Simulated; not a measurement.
# S6CrOs2, PBE +U: a self-consistent calculation at fixed positions

Program: an electronic-structure code (development build), plane waves with its own PAW datasets. The cell is a known structure type with other elements put in, at an estimated volume. It was generated, and needn't be a real material.

## Input

Lengths are in Å, energies in eV and positions fractional. Keys for the starting density, mixing and convergence are left out.

```yaml
crystal:
  lattice:
    - [0.0, 3.23338774, 0.0]
    - [5.82395194, -1.61669337, 0.0]
    - [-1.55406168, 1.61669337, -8.88010523]
  atoms:
    - { symbol: S, position: [0.01129, 0.78154, 0.75896] }
    - { symbol: S, position: [0.98871, 0.21846, 0.24104] }
    - { symbol: Cr, position: [0.0, 0.0, 0.0] }
    - { symbol: S, position: [0.78096, 0.68914, 0.12722] }
    - { symbol: S, position: [0.21904, 0.31086, 0.87278] }
    - { symbol: Os, position: [0.31514, 0.92395, 0.29367] }
    - { symbol: Os, position: [0.68486, 0.07605, 0.70633] }
    - { symbol: S, position: [0.34127, 0.22245, 0.53991] }
    - { symbol: S, position: [0.65873, 0.77755, 0.46009] }
kpoints:
  mp_grid: { grid: [6, 3, 2], shift: [0.5, 0.0, 0.0] }
magnetization:
  spin_polarized: true
scf:
  occupations: { method: fermi_dirac, width: 0.1375 }
hamiltonian:
  pseudopotentials: { kind: paw }
  xc: pbe
  hubbard:
    projectors: all-electron-ortho-atomic
    sites:
      - { species: Cr, l: d, u_eff: 1.51 }
      - { species: S, l: p, u_eff: 0.0 }
    v: [{ species: [Cr, S], l: [d, p], v: 0.4, r_cut: 2.765 }]
basis:
  ecutwfc: 420
```

## Result

- Free energy: -31558.7587 eV per cell, -3506.5287 eV per atom (its zero depends on the PAW datasets)
- Energy extrapolated to zero smearing: -31558.5855 eV per cell
- Valence electrons: 82
- k-points at the start of the run: 18
- Spin: collinear
- Total spin moment of the cell: about -2.7 μB

Electrons near each atom are the smooth valence density's integral over a sphere (radii in Å: S 1.32, Cr 1.40, Os 1.40). The spheres may overlap, only waves up to 11 Å⁻¹ are summed, and the values aren't ionic charges. The spin moments are the program's own, from other spheres that don't overlap.

| Atom | Electrons | Spin moment, μB |
|---|---|---|
| S 1 | 5.38 | 0.05 |
| S 2 | 5.38 | 0.05 |
| Cr 3 | 13.51 | -2.87 |
| S 4 | 5.38 | 0.05 |
| S 5 | 5.38 | 0.05 |
| Os 6 | 14.87 | 0.18 |
| Os 7 | 14.87 | 0.18 |
| S 8 | 5.29 | 0.02 |
| S 9 | 5.29 | 0.02 |

Long-wave Fourier components of the smooth valence density, as its integral over the cell times exp(-iG·r), in electrons:

| h k l | d, Å | Re | Im |
|---|---|---|---|
| 0 0 1 | 8.880 | 2.83 | 0.00 |
| 0 1 0 | 5.737 | 36.0 | 0.00 |
| 0 1 -1 | 5.249 | -8.83 | 0.00 |
| 0 1 1 | 4.480 | 12.4 | 0.00 |
| 0 0 2 | 4.440 | -10.5 | 0.00 |
| 0 1 -2 | 3.847 | -3.47 | 0.00 |
| 0 1 2 | 3.251 | -7.90 | 0.00 |
| 1 0 0 | 3.090 | 5.85 | 0.00 |
| 1 -1 1 | 3.090 | 5.85 | 0.00 |
| 1 0 1 | 3.041 | 4.30 | 0.00 |
| 1 -1 0 | 3.041 | 4.30 | 0.00 |
| 0 0 3 | 2.960 | 14.1 | 0.00 |
| 0 2 -1 | 2.878 | -1.74 | 0.00 |
| 0 2 0 | 2.868 | 6.84 | 0.00 |

This state isn't known to be the ground state.
